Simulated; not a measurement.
# Cl2O2V2, a composed functional: a self-consistent calculation at fixed positions

Program: an electronic-structure code (development build), plane waves with its own PAW datasets. The cell is a known structure type with other elements put in, then strained and with its atoms displaced. It was generated, and needn't be a real material.

## Input

Lengths are in Å, energies in eV and positions fractional. Keys for the starting density, mixing and convergence are left out.

```yaml
crystal:
  lattice:
    - [3.728912, 0.028361, -0.032659]
    - [0.028361, 3.698385, 0.007024]
    - [-0.055358, 0.011906, 6.428259]
  atoms:
    - { symbol: Cl, position: [0.029193, 0.499128, 0.617222] }
    - { symbol: Cl, position: [0.478418, 0.988946, 0.394254] }
    - { symbol: O, position: [0.964027, 0.033295, 0.024188] }
    - { symbol: O, position: [0.513391, 0.45421, 0.008003] }
    - { symbol: V, position: [0.985762, 0.525204, 0.169964] }
    - { symbol: V, position: [0.520782, 0.971329, 0.792438] }
kpoints:
  mp_grid: { grid: [5, 5, 3], shift: [0.0, 0.0, 0.5] }
magnetization:
  spin_polarized: false
scf:
  occupations: { method: cold, width: 0.0297 }
  lower_state_search: "off"
hamiltonian:
  pseudopotentials: { kind: paw }
  xc: { exchange: { b88: 0.47, rpw86: 0.53 }, correlation: vwn5 }
basis:
  ecutwfc: 420
```

## Result

- Free energy: -9277.0195 eV per cell, -1546.1699 eV per atom (its zero depends on the PAW datasets)
- Energy extrapolated to zero smearing: -9277.0198 eV per cell
- Valence electrons: 52
- k-points at the start of the run: 38
- Spin: not polarised

Electrons near each atom are the smooth valence density's integral over a sphere (radii in Å: Cl 1.28, O 0.95, V 1.40). The spheres may overlap, only waves up to 11 Å⁻¹ are summed, and the values aren't ionic charges.

| Atom | Electrons |
|---|---|
| Cl 1 | 6.27 |
| Cl 2 | 6.28 |
| O 3 | 5.62 |
| O 4 | 5.60 |
| V 5 | 11.93 |
| V 6 | 11.63 |

Long-wave Fourier components of the smooth valence density, as its integral over the cell times exp(-iG·r), in electrons:

| h k l | d, Å | Re | Im |
|---|---|---|---|
| 0 0 1 | 6.428 | 10.6 | 0.21 |
| 1 0 0 | 3.728 | -0.14 | 2.19 |
| 0 1 0 | 3.698 | 0.10 | 0.99 |
| 1 0 -1 | 3.250 | 2.05 | 14.4 |
| 0 0 2 | 3.214 | -1.52 | -4.86 |
| 0 1 1 | 3.211 | -2.36 | 8.75 |
| 1 0 1 | 3.201 | 1.87 | -8.25 |
| 0 1 -1 | 3.200 | -1.67 | -11.6 |
| 1 1 0 | 2.646 | -12.6 | 0.97 |
| 1 -1 0 | 2.606 | -12.4 | 1.05 |
| 1 0 -2 | 2.455 | 1.48 | 15.1 |
| 1 1 -1 | 2.455 | 5.85 | 2.61 |
| 1 1 1 | 2.438 | 6.20 | -0.53 |
| 0 1 2 | 2.430 | -2.22 | 10.1 |

This state isn't known to be the ground state.
